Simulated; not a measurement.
# Cu2Bi4S8, PBE: a self-consistent calculation at fixed positions

Program: an electronic-structure code (development build), plane waves with its own PAW datasets. The cell is disordered. It was generated, and needn't be a real material.

## Input

Lengths are in Å, energies in eV and positions fractional. Keys for the starting density, mixing and convergence are left out.

```yaml
crystal:
  lattice:
    - [7.834309, -0.94811, -1.322131]
    - [-0.502473, 6.888068, -1.584151]
    - [-0.217624, 0.802204, 6.421685]
  atoms:
    - { symbol: Cu, position: [0.087815, 0.992914, 0.311353] }
    - { symbol: Cu, position: [0.775754, 0.845995, 0.934139] }
    - { symbol: Bi, position: [0.813593, 0.271742, 0.195944] }
    - { symbol: Bi, position: [0.489856, 0.175253, 0.427158] }
    - { symbol: Bi, position: [0.504449, 0.457188, 0.862373] }
    - { symbol: Bi, position: [0.336357, 0.815862, 0.049444] }
    - { symbol: S, position: [0.806304, 0.528898, 0.594223] }
    - { symbol: S, position: [0.504181, 0.584039, 0.359881] }
    - { symbol: S, position: [0.044629, 0.850762, 0.696999] }
    - { symbol: S, position: [0.371574, 0.820786, 0.604909] }
    - { symbol: S, position: [0.828841, 0.189488, 0.738078] }
    - { symbol: S, position: [0.106052, 0.381274, 0.626514] }
    - { symbol: S, position: [0.19937, 0.305815, 0.037631] }
    - { symbol: S, position: [0.122992, 0.588772, 0.300145] }
kpoints:
  mp_grid: { grid: [3, 3, 3], shift: [0.0, 0.5, 0.5] }
magnetization:
  spin_polarized: false
scf:
  occupations: { method: fermi_dirac }
  lower_state_search: "off"
hamiltonian:
  pseudopotentials: { kind: paw }
  xc: pbe
basis:
  ecutwfc: 420
```

## Result

- Free energy: -70044.7945 eV per cell, -5003.1996 eV per atom (its zero depends on the PAW datasets)
- Energy extrapolated to zero smearing: -70044.6466 eV per cell
- Valence electrons: 146
- k-points at the start of the run: 14
- Spin: not polarised

Electrons near each atom are the smooth valence density's integral over a sphere (radii in Å: Cu 1.40, Bi 1.40, S 1.32). The spheres may overlap, only waves up to 11 Å⁻¹ are summed, and the values aren't ionic charges.

| Atom | Electrons |
|---|---|
| Cu 1 | 17.97 |
| Cu 2 | 17.95 |
| Bi 3 | 12.63 |
| Bi 4 | 12.67 |
| Bi 5 | 12.63 |
| Bi 6 | 12.63 |
| S 7 | 4.99 |
| S 8 | 5.05 |
| S 9 | 4.96 |
| S 10 | 5.03 |
| S 11 | 5.02 |
| S 12 | 4.97 |
| S 13 | 4.98 |
| S 14 | 4.98 |

Long-wave Fourier components of the smooth valence density, as its integral over the cell times exp(-iG·r), in electrons:

| h k l | d, Å | Re | Im |
|---|---|---|---|
| 1 0 0 | 7.702 | 0.19 | 1.24 |
| 0 1 0 | 6.944 | 12.7 | 1.51 |
| 0 0 1 | 6.271 | 9.23 | -11.6 |
| 1 -1 0 | 5.669 | 9.18 | -5.33 |
| 1 0 -1 | 5.524 | 9.86 | 22.5 |
| 0 1 -1 | 5.001 | 11.6 | 32.2 |
| 1 1 0 | 4.763 | 24.9 | -2.87 |
| 1 0 1 | 4.394 | -16.8 | 1.08 |
| 0 1 1 | 4.371 | -11.1 | 2.04 |
| 1 -1 -1 | 4.335 | 19.6 | 8.72 |
| 1 1 -1 | 4.311 | 13.3 | 17.7 |
| 1 -1 1 | 4.087 | 2.51 | 30.7 |
| 2 0 0 | 3.851 | -0.02 | 4.77 |
| 2 0 -1 | 3.680 | -17.9 | 20.1 |

This state isn't known to be the ground state.
